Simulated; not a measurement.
# C4Pd4, RPBE with spin-orbit coupling: a self-consistent calculation at fixed positions

Program: an electronic-structure code (development build), plane waves with its own PAW datasets. The cell is a known structure type with other elements put in, at an estimated volume. It was generated, and needn't be a real material.

## Input

Lengths are in Å, energies in eV and positions fractional. Keys for the starting density, mixing and convergence are left out.

```yaml
crystal:
  lattice:
    - [6.019102, 0.0, 0.0]
    - [0.0, 3.56254814, 0.0]
    - [0.0, 0.0, 4.61876319]
  atoms:
    - { symbol: C, position: [0.18376, 0.25, 0.63762] }
    - { symbol: C, position: [0.31624, 0.75, 0.13762] }
    - { symbol: C, position: [0.68376, 0.25, 0.86238] }
    - { symbol: C, position: [0.81624, 0.75, 0.36238] }
    - { symbol: Pd, position: [0.03735, 0.25, 0.13383], spin: 1, spin_axis: [0.0, 0.0, 1.0] }
    - { symbol: Pd, position: [0.46265, 0.75, 0.63383], spin: 1, spin_axis: [0.0, 0.0, 1.0] }
    - { symbol: Pd, position: [0.53735, 0.25, 0.36617], spin: 1, spin_axis: [0.0, 0.0, 1.0] }
    - { symbol: Pd, position: [0.96265, 0.75, 0.86617], spin: 1, spin_axis: [0.0, 0.0, 1.0] }
kpoints:
  mp_grid: { grid: [3, 5, 4], shift: [0.0, 0.0, 0.0] }
magnetization:
  noncollinear: true
  spin_orbit: true
scf:
  occupations: { method: fermi_dirac, width: 0.0421 }
hamiltonian:
  pseudopotentials: { kind: paw_fr }
  xc: rpbe
basis:
  ecutwfc: 420
```

## Result

- Free energy: -28919.2422 eV per cell, -3614.9053 eV per atom (its zero depends on the PAW datasets)
- Energy extrapolated to zero smearing: -28919.2245 eV per cell
- Valence electrons: 88
- k-points at the start of the run: 18
- Spin: spinor wavefunctions, with every site's spin moment under 0.01 μB

Electrons near each atom are the smooth valence density's integral over a sphere (radii in Å: C 1.06, Pd 1.40). The spheres may overlap, only waves up to 11 Å⁻¹ are summed, and the values aren't ionic charges.

| Atom | Electrons |
|---|---|
| C 1 | 3.25 |
| C 2 | 3.25 |
| C 3 | 3.25 |
| C 4 | 3.25 |
| Pd 5 | 17.73 |
| Pd 6 | 17.73 |
| Pd 7 | 17.73 |
| Pd 8 | 17.73 |

Long-wave Fourier components of the smooth valence density, as its integral over the cell times exp(-iG·r), in electrons:

| h k l | d, Å | Re | Im |
|---|---|---|---|
| 1 0 1 | 3.664 | 31.5 | 0.00 |
| 1 0 -1 | 3.664 | 31.5 | 0.00 |
| 2 0 0 | 3.010 | 35.4 | 0.00 |
| 0 1 1 | 2.821 | -26.6 | 0.00 |
| 0 1 -1 | 2.821 | 26.6 | 0.00 |
| 1 1 1 | 2.554 | -2.06 | 0.00 |
| 1 1 -1 | 2.554 | -2.06 | 0.00 |
| 1 -1 1 | 2.554 | 2.06 | 0.00 |
| 1 -1 -1 | 2.554 | 2.06 | 0.00 |
| 2 0 1 | 2.522 | -9.42 | 0.00 |
| 2 0 -1 | 2.522 | 9.42 | 0.00 |
| 0 0 2 | 2.309 | -4.67 | 0.00 |
| 2 1 0 | 2.299 | -20.4 | 0.00 |
| 2 -1 0 | 2.299 | 20.4 | 0.00 |

This state isn't known to be the ground state.
